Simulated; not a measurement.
# P6Sr6, LDA: a self-consistent calculation at fixed positions

Program: an electronic-structure code (development build), plane waves with its own PAW datasets. The cell is a known structure type with other elements put in, at an estimated volume, with no exact symmetry. It was generated, and needn't be a real material.

## Input

Lengths are in Å, energies in eV and positions fractional. Keys for the starting density, mixing and convergence are left out.

```yaml
crystal:
  lattice:
    - [4.08810185, 7.21191414, 0.02594838]
    - [-4.02010389, 7.17265541, 0.02377298]
    - [0.00163104, 0.0215336, 6.22864013]
  atoms:
    - { symbol: P, position: [0.339379, 0.323321, 0.214865] }
    - { symbol: P, position: [0.324921, 0.329663, 0.828624] }
    - { symbol: P, position: [0.653018, 0.662176, 0.200217] }
    - { symbol: P, position: [0.677014, 0.671242, 0.79586] }
    - { symbol: P, position: [0.988084, 0.00833, 0.324398] }
    - { symbol: P, position: [0.01546, 0.003222, 0.688377] }
    - { symbol: Sr, position: [0.300884, 0.69234, 0.004522] }
    - { symbol: Sr, position: [0.716295, 0.974783, 0.001881] }
    - { symbol: Sr, position: [0.002715, 0.302042, 0.992664] }
    - { symbol: Sr, position: [0.631341, 0.365401, 0.475182] }
    - { symbol: Sr, position: [0.35501, 0.008193, 0.509358] }
    - { symbol: Sr, position: [0.993409, 0.618798, 0.522102] }
kpoints:
  mp_grid: { grid: [3, 3, 3], shift: [0.5, 0.5, 0.0] }
magnetization:
  spin_polarized: false
scf:
  occupations: { method: fermi_dirac }
  lower_state_search: "off"
hamiltonian:
  pseudopotentials: { kind: paw }
  xc: lda
basis:
  ecutwfc: 420
```

## Result

- Free energy: -25033.8572 eV per cell, -2086.1548 eV per atom (its zero depends on the PAW datasets)
- Energy extrapolated to zero smearing: -25033.8515 eV per cell
- Valence electrons: 90
- k-points at the start of the run: 14
- Spin: not polarised

Electrons near each atom are the smooth valence density's integral over a sphere (radii in Å: P 1.39, Sr 1.40). The spheres may overlap, only waves up to 11 Å⁻¹ are summed, and the values aren't ionic charges.

| Atom | Electrons |
|---|---|
| P 1 | 4.39 |
| P 2 | 4.39 |
| P 3 | 4.34 |
| P 4 | 4.37 |
| P 5 | 4.46 |
| P 6 | 4.47 |
| Sr 7 | 8.04 |
| Sr 8 | 8.04 |
| Sr 9 | 8.07 |
| Sr 10 | 8.03 |
| Sr 11 | 8.03 |
| Sr 12 | 8.02 |

Long-wave Fourier components of the smooth valence density, as its integral over the cell times exp(-iG·r), in electrons:

| h k l | d, Å | Re | Im |
|---|---|---|---|
| 1 1 0 | 7.192 | -1.27 | -1.13 |
| 1 0 0 | 7.092 | 1.49 | -0.22 |
| 0 1 0 | 7.034 | -0.39 | -0.31 |
| 0 0 1 | 6.229 | 2.11 | 0.14 |
| 1 1 1 | 4.724 | 0.41 | -1.64 |
| 1 1 -1 | 4.692 | -0.79 | 4.06 |
| 1 0 1 | 4.689 | 1.44 | 2.70 |
| 1 0 -1 | 4.671 | -0.79 | -2.89 |
| 0 1 1 | 4.670 | -1.67 | 2.18 |
| 0 1 -1 | 4.656 | 1.33 | 0.97 |
| 2 1 0 | 4.144 | -1.78 | -0.74 |
| 1 2 0 | 4.110 | -0.29 | -0.35 |
| 1 -1 0 | 4.054 | 2.03 | 0.38 |
| 2 2 0 | 3.596 | 3.16 | -0.31 |

This state isn't known to be the ground state.
